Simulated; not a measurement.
# TbBi2ClO4, r2SCAN: a self-consistent calculation at fixed positions

Program: an electronic-structure code (development build), plane waves with its own PAW datasets. The cell is a slab in vacuum. It was generated, and needn't be a real material.

## Input

Lengths are in Å, energies in eV and positions fractional. Keys for the starting density, mixing and convergence are left out.

```yaml
crystal:
  lattice:
    - [8.709913, 0.0, 0.0]
    - [-0.143418, -5.449191, 0.0]
    - [0.0, 0.0, 18.68676905]
  atoms:
    - { symbol: Tb, position: [0.997937, 0.668258, 0.53848609], spin: 6.0 }
    - { symbol: Bi, position: [0.698935, 0.084777, 0.54513271] }
    - { symbol: Bi, position: [0.264717, 0.111441, 0.53003293] }
    - { symbol: Cl, position: [0.474156, 0.618977, 0.53343624] }
    - { symbol: O, position: [0.837387, 0.872412, 0.46023881] }
    - { symbol: O, position: [0.848915, 0.359478, 0.45593513] }
    - { symbol: O, position: [0.145422, 0.903259, 0.45486729] }
    - { symbol: O, position: [0.149409, 0.388739, 0.4611085] }
kpoints:
  mp_grid: { grid: [2, 4, 1], shift: [0.5, 0.5, 0.0] }
magnetization:
  spin_polarized: true
scf:
  occupations: { method: fermi_dirac }
hamiltonian:
  pseudopotentials: { kind: paw }
  xc: r2scan
efield:
  axis: 3
  dipole_correction: true
basis:
  ecutwfc: 500
```

## Result

- Free energy: -38129.3079 eV per cell, -4766.1635 eV per atom (its zero depends on the PAW datasets)
- Energy extrapolated to zero smearing: -38129.2766 eV per cell
- Valence electrons: 80
- k-points at the start of the run: 4
- Spin: collinear
- Total spin moment of the cell: about 8.0 μB

Electrons near each atom are the smooth valence density's integral over a sphere (radii in Å: Tb 1.40, Bi 1.40, Cl 1.28, O 0.95). The spheres may overlap, only waves up to 11 Å⁻¹ are summed, and the values aren't ionic charges. The spin moments are the program's own, from other spheres that don't overlap.

| Atom | Electrons | Spin moment, μB |
|---|---|---|
| Tb 1 | 16.60 | 5.84 |
| Bi 2 | 12.56 | 0.03 |
| Bi 3 | 12.77 | -0.03 |
| Cl 4 | 6.13 | 0.00 |
| O 5 | 5.40 | 0.27 |
| O 6 | 5.24 | 1.02 |
| O 7 | 5.50 | 0.11 |
| O 8 | 5.35 | 0.71 |

Long-wave Fourier components of the smooth valence density, as its integral over the cell times exp(-iG·r), in electrons:

| h k l | d, Å | Re | Im |
|---|---|---|---|
| 0 0 1 | 18.687 | -76.4 | 6.21 |
| 0 0 2 | 9.343 | 66.2 | -11.2 |
| 1 0 0 | 8.707 | 18.9 | -1.04 |
| 1 0 1 | 7.892 | -18.9 | -1.02 |
| 1 0 -1 | 7.892 | -17.3 | 3.59 |
| 1 0 2 | 6.370 | 17.2 | 2.33 |
| 1 0 -2 | 6.370 | 14.6 | -6.20 |
| 0 0 3 | 6.229 | -51.6 | 14.2 |
| 0 1 0 | 5.449 | 8.18 | 3.25 |
| 0 1 1 | 5.231 | -8.69 | -1.53 |
| 0 1 -1 | 5.231 | -6.68 | -4.84 |
| 1 0 3 | 5.066 | -14.0 | -2.82 |
| 1 0 -3 | 5.066 | -11.2 | 8.33 |
| 0 1 2 | 4.707 | 8.31 | 0.02 |

A later search on this cell and these settings reached a state 1.7 meV per atom lower, so the state above isn't the ground state. An open f shell has many self-consistent states, and a run often ends in a higher one.
